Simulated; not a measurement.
# Ga2Ca2N2, r2SCAN: a self-consistent calculation at fixed positions

Program: an electronic-structure code (development build), plane waves with its own PAW datasets. The cell is strained, with displaced atoms. It was generated, and needn't be a real material.

## Input

Lengths are in Å, energies in eV and positions fractional. Keys for the starting density, mixing and convergence are left out.

```yaml
crystal:
  lattice:
    - [3.457297, 0.022498, 0.021598]
    - [0.022498, 3.455347, 0.021571]
    - [0.045724, 0.045667, 7.306525]
  atoms:
    - { symbol: Ga, position: [0.018919, 0.487173, 0.082774] }
    - { symbol: Ga, position: [0.483039, 0.013531, 0.922003] }
    - { symbol: Ca, position: [0.029753, 0.491529, 0.647006] }
    - { symbol: Ca, position: [0.5101, 0.987827, 0.339622] }
    - { symbol: "N", position: [0.994319, 0.495951, 0.331449] }
    - { symbol: "N", position: [0.505226, 0.991216, 0.662267] }
kpoints:
  mp_grid: { grid: [5, 5, 3], shift: [0.5, 0.5, 0.0] }
magnetization:
  spin_polarized: false
scf:
  occupations: { method: fermi_dirac, width: 0.0103 }
  lower_state_search: "off"
hamiltonian:
  pseudopotentials: { kind: paw }
  xc: r2scan
basis:
  ecutwfc: 500
```

## Result

- Free energy: -11998.3588 eV per cell, -1999.7265 eV per atom (its zero depends on the PAW datasets)
- Energy extrapolated to zero smearing: -11998.3583 eV per cell
- Valence electrons: 56
- k-points at the start of the run: 38
- Spin: not polarised

Electrons near each atom are the smooth valence density's integral over a sphere (radii in Å: Ga 1.40, Ca 1.40, N 1.02). The spheres may overlap, only waves up to 11 Å⁻¹ are summed, and the values aren't ionic charges.

| Atom | Electrons |
|---|---|
| Ga 1 | 12.55 |
| Ga 2 | 12.38 |
| Ca 3 | 8.75 |
| Ca 4 | 8.75 |
| N 5 | 4.96 |
| N 6 | 4.88 |

Long-wave Fourier components of the smooth valence density, as the integral over the cell of the density times exp(-iG·r), in electrons:

| h k l | d, Å | Re | Im |
|---|---|---|---|
| 0 0 1 | 7.306 | 6.14 | -0.82 |
| 0 0 2 | 3.653 | 2.15 | -0.88 |
| 1 0 0 | 3.457 | -0.10 | -2.71 |
| 0 1 0 | 3.455 | -0.02 | -1.35 |
| 1 0 1 | 3.140 | 0.74 | -7.15 |
| 0 1 1 | 3.138 | 0.80 | 4.12 |
| 1 0 -1 | 3.110 | -1.49 | 4.10 |
| 0 1 -1 | 3.108 | 0.05 | -7.02 |
| 1 0 2 | 2.526 | -1.11 | -18.4 |
| 0 1 2 | 2.526 | -0.49 | 16.7 |
| 1 0 -2 | 2.495 | 1.38 | 16.3 |
| 0 1 -2 | 2.495 | 0.23 | -18.2 |
| 1 1 0 | 2.460 | -31.2 | 0.45 |
| 0 0 3 | 2.435 | 15.9 | 1.43 |

This state isn't known to be the ground state.
